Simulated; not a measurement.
# Au4Pb2P4, PBE: a self-consistent calculation at fixed positions

Program: an electronic-structure code (development build), plane waves with its own PAW datasets. The cell matches entry 1510454 of the Crystallography Open Database, at 0.973 times its volume per atom.

## Input

Lengths are in Å, energies in eV and positions fractional. Keys for the starting density, mixing and convergence are left out.

```yaml
crystal:
  lattice:
    - [3.20719, 0.0, 0.0]
    - [1.603595, -5.634434, 0.0]
    - [0.0, 0.0, -11.11715]
  atoms:
    - { symbol: Au, position: [0.22403, 0.55194, 0.75] }
    - { symbol: Au, position: [0.77597, 0.44806, 0.25] }
    - { symbol: Au, position: [0.0, 0.0, 0.0] }
    - { symbol: Au, position: [0.0, 0.0, 0.5] }
    - { symbol: Pb, position: [0.47665, 0.0467, 0.75] }
    - { symbol: Pb, position: [0.52335, 0.9533, 0.25] }
    - { symbol: P, position: [0.20138, 0.59724, 0.95605] }
    - { symbol: P, position: [0.79862, 0.40276, 0.45605] }
    - { symbol: P, position: [0.79862, 0.40276, 0.04395] }
    - { symbol: P, position: [0.20138, 0.59724, 0.54395] }
kpoints:
  mp_grid: { grid: [6, 3, 2], shift: [0.5, 0.5, 0.0] }
magnetization:
  spin_polarized: false
scf:
  occupations: { method: fermi_dirac }
  lower_state_search: "off"
hamiltonian:
  pseudopotentials: { kind: paw }
  xc: pbe
basis:
  ecutwfc: 420
```

## Result

- Free energy: -79434.1505 eV per cell, -7943.4150 eV per atom (its zero depends on the PAW datasets)
- Energy extrapolated to zero smearing: -79434.0880 eV per cell
- Valence electrons: 124
- k-points at the start of the run: 18
- Spin: not polarised

Electrons near each atom are the smooth valence density's integral over a sphere (radii in Å: Au 1.40, Pb 1.40, P 1.39). The spheres may overlap, only waves up to 11 Å⁻¹ are summed, and the values aren't ionic charges.

| Atom | Electrons |
|---|---|
| Au 1 | 18.05 |
| Au 2 | 18.05 |
| Au 3 | 18.00 |
| Au 4 | 18.00 |
| Pb 5 | 11.98 |
| Pb 6 | 11.98 |
| P 7 | 5.16 |
| P 8 | 5.16 |
| P 9 | 5.16 |
| P 10 | 5.16 |

Long-wave Fourier components of the smooth valence density, as its integral over the cell times exp(-iG·r), in electrons:

| h k l | d, Å | Re | Im |
|---|---|---|---|
| 0 1 0 | 5.634 | 11.4 | 0.00 |
| 0 0 2 | 5.559 | -10.2 | 0.00 |
| 0 1 1 | 5.026 | -5.96 | 0.00 |
| 0 1 -1 | 5.026 | 5.96 | 0.00 |
| 0 1 2 | 3.957 | 29.7 | 0.00 |
| 0 1 -2 | 3.957 | 29.7 | 0.00 |
| 0 1 3 | 3.096 | 0.21 | 0.00 |
| 0 1 -3 | 3.096 | -0.21 | 0.00 |
| 1 0 0 | 3.085 | 14.9 | 0.00 |
| 1 1 0 | 3.085 | 14.9 | 0.00 |
| 1 0 1 | 2.972 | 26.8 | 0.00 |
| 1 0 -1 | 2.972 | -26.8 | 0.00 |
| 1 1 1 | 2.972 | -26.8 | 0.00 |
| 1 1 -1 | 2.972 | 26.8 | 0.00 |

This state isn't known to be the ground state.
